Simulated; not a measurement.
# V2Mn2, PBE: a self-consistent calculation at fixed positions

Program: an electronic-structure code (development build), plane waves with its own PAW datasets. The cell is a known structure type with other elements put in, at an estimated volume. It was generated, and needn't be a real material.

## Input

Lengths are in Å, energies in eV and positions fractional. Keys for the starting density, mixing and convergence are left out.

```yaml
crystal:
  lattice:
    - [3.576837, 0.0, 0.0]
    - [-1.788419, 3.097636, 0.0]
    - [0.0, 0.0, 5.002388]
  atoms:
    - { symbol: V, position: [0.3333, 0.6667, 0.25] }
    - { symbol: V, position: [0.6666, 0.3333, 0.75] }
    - { symbol: Mn, position: [0.0, 0.0, 0.0] }
    - { symbol: Mn, position: [0.0, 0.0, 0.5] }
kpoints:
  mp_grid: { grid: [6, 6, 4], shift: [0.0, 0.0, 0.0] }
magnetization:
  spin_polarized: false
scf:
  occupations: { method: cold, width: 0.0373 }
  lower_state_search: "off"
hamiltonian:
  pseudopotentials: { kind: paw }
  xc: pbe
basis:
  ecutwfc: 420
```

## Result

- Free energy: -13620.5185 eV per cell, -3405.1296 eV per atom (its zero depends on the PAW datasets)
- Energy extrapolated to zero smearing: -13620.5183 eV per cell
- Valence electrons: 56
- k-points at the start of the run: 39
- Spin: not polarised

Electrons near each atom are the smooth valence density's integral over a sphere (radii in Å: V 1.40, Mn 1.40). The spheres may overlap, only waves up to 11 Å⁻¹ are summed, and the values aren't ionic charges.

| Atom | Electrons |
|---|---|
| V 1 | 12.46 |
| V 2 | 12.46 |
| Mn 3 | 15.12 |
| Mn 4 | 15.12 |

Long-wave Fourier components of the smooth valence density, as its integral over the cell times exp(-iG·r), in electrons:

| h k l | d, Å | Re | Im |
|---|---|---|---|
| 0 1 0 | 3.098 | 12.8 | 0.00 |
| 1 0 0 | 3.098 | 12.8 | 0.00 |
| 1 -1 0 | 3.098 | 12.8 | 0.00 |
| 0 1 1 | 2.634 | 13.0 | 0.00 |
| 0 1 -1 | 2.634 | -13.0 | 0.00 |
| 1 0 1 | 2.634 | -12.9 | 0.00 |
| 1 0 -1 | 2.634 | 12.9 | 0.00 |
| 1 -1 1 | 2.634 | 12.9 | 0.00 |
| 1 -1 -1 | 2.634 | -12.9 | 0.00 |
| 0 0 2 | 2.501 | 3.86 | 0.00 |
| 0 1 2 | 1.946 | 19.9 | 0.00 |
| 0 1 -2 | 1.946 | 19.9 | 0.00 |
| 1 0 2 | 1.946 | 19.9 | 0.00 |
| 1 0 -2 | 1.946 | 19.9 | 0.00 |

This state isn't known to be the ground state.
